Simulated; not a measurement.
# Zn2CuAs2O8, a composed functional: a self-consistent calculation at fixed positions

Program: an electronic-structure code (development build), plane waves with its own PAW datasets. The cell is strained, with displaced atoms. It was generated, and needn't be a real material.

## Input

Lengths are in Å, energies in eV and positions fractional. Keys for the starting density, mixing and convergence are left out.

```yaml
crystal:
  lattice:
    - [5.119207, -0.027299, 0.007411]
    - [0.437448, 6.732334, 0.020899]
    - [-2.023755, -1.737908, 4.577231]
  atoms:
    - { symbol: Zn, position: [0.241208, 0.171951, 0.740127] }
    - { symbol: Zn, position: [0.783642, 0.812632, 0.273253] }
    - { symbol: Cu, position: [0.471014, 0.4977, 0.466149] }
    - { symbol: As, position: [0.862055, 0.27527, 0.126539] }
    - { symbol: As, position: [0.125347, 0.72036, 0.853309] }
    - { symbol: O, position: [0.174483, 0.354296, 0.121807] }
    - { symbol: O, position: [0.828002, 0.64912, 0.871666] }
    - { symbol: O, position: [0.884919, 0.126214, 0.352144] }
    - { symbol: O, position: [0.097199, 0.871085, 0.653035] }
    - { symbol: O, position: [0.655717, 0.170309, 0.758004] }
    - { symbol: O, position: [0.352999, 0.833647, 0.229132] }
    - { symbol: O, position: [0.745017, 0.527104, 0.276488] }
    - { symbol: O, position: [0.240131, 0.487187, 0.704593] }
kpoints:
  mp_grid: { grid: [4, 3, 4], shift: [0.5, 0.5, 0.0] }
magnetization:
  spin_polarized: false
scf:
  occupations: { method: fermi_dirac }
  lower_state_search: "off"
hamiltonian:
  pseudopotentials: { kind: paw }
  xc: { exchange: r2scan, correlation: pbe }
basis:
  ecutwfc: 500
```

## Result

- Free energy: -27553.4401 eV per cell, -2119.4954 eV per atom (its zero depends on the PAW datasets)
- Energy extrapolated to zero smearing: -27553.3790 eV per cell
- Valence electrons: 121
- k-points at the start of the run: 24
- Spin: not polarised

Electrons near each atom are the smooth valence density's integral over a sphere (radii in Å: Zn 1.40, Cu 1.40, As 1.40, O 0.95). The spheres may overlap, only waves up to 11 Å⁻¹ are summed, and the values aren't ionic charges.

| Atom | Electrons |
|---|---|
| Zn 1 | 11.26 |
| Zn 2 | 11.56 |
| Cu 3 | 18.62 |
| As 4 | 15.96 |
| As 5 | 16.70 |
| O 6 | 5.83 |
| O 7 | 5.83 |
| O 8 | 5.74 |
| O 9 | 5.89 |
| O 10 | 5.72 |
| O 11 | 5.68 |
| O 12 | 5.79 |
| O 13 | 5.85 |

Long-wave Fourier components of the smooth valence density, as its integral over the cell times exp(-iG·r), in electrons:

| h k l | d, Å | Re | Im |
|---|---|---|---|
| 0 1 0 | 6.299 | -17.5 | 0.77 |
| 1 0 0 | 4.721 | 9.95 | -1.95 |
| 0 0 1 | 4.585 | -2.75 | -2.29 |
| 0 1 -1 | 4.552 | 8.21 | -5.23 |
| 1 0 -1 | 4.187 | -8.00 | -1.18 |
| 1 1 -1 | 3.971 | 4.80 | -1.50 |
| 1 -1 0 | 3.940 | 10.8 | 0.20 |
| 1 1 0 | 3.634 | 16.0 | 4.83 |
| 0 1 1 | 3.206 | 5.17 | 2.35 |
| 0 2 -1 | 3.172 | -52.5 | 2.71 |
| 0 2 0 | 3.149 | -13.6 | -1.74 |
| 1 -1 -1 | 3.145 | -44.9 | 1.88 |
| 1 2 -1 | 2.885 | 15.4 | 1.56 |
| 1 -1 1 | 2.853 | -6.15 | -6.93 |

This state isn't known to be the ground state.
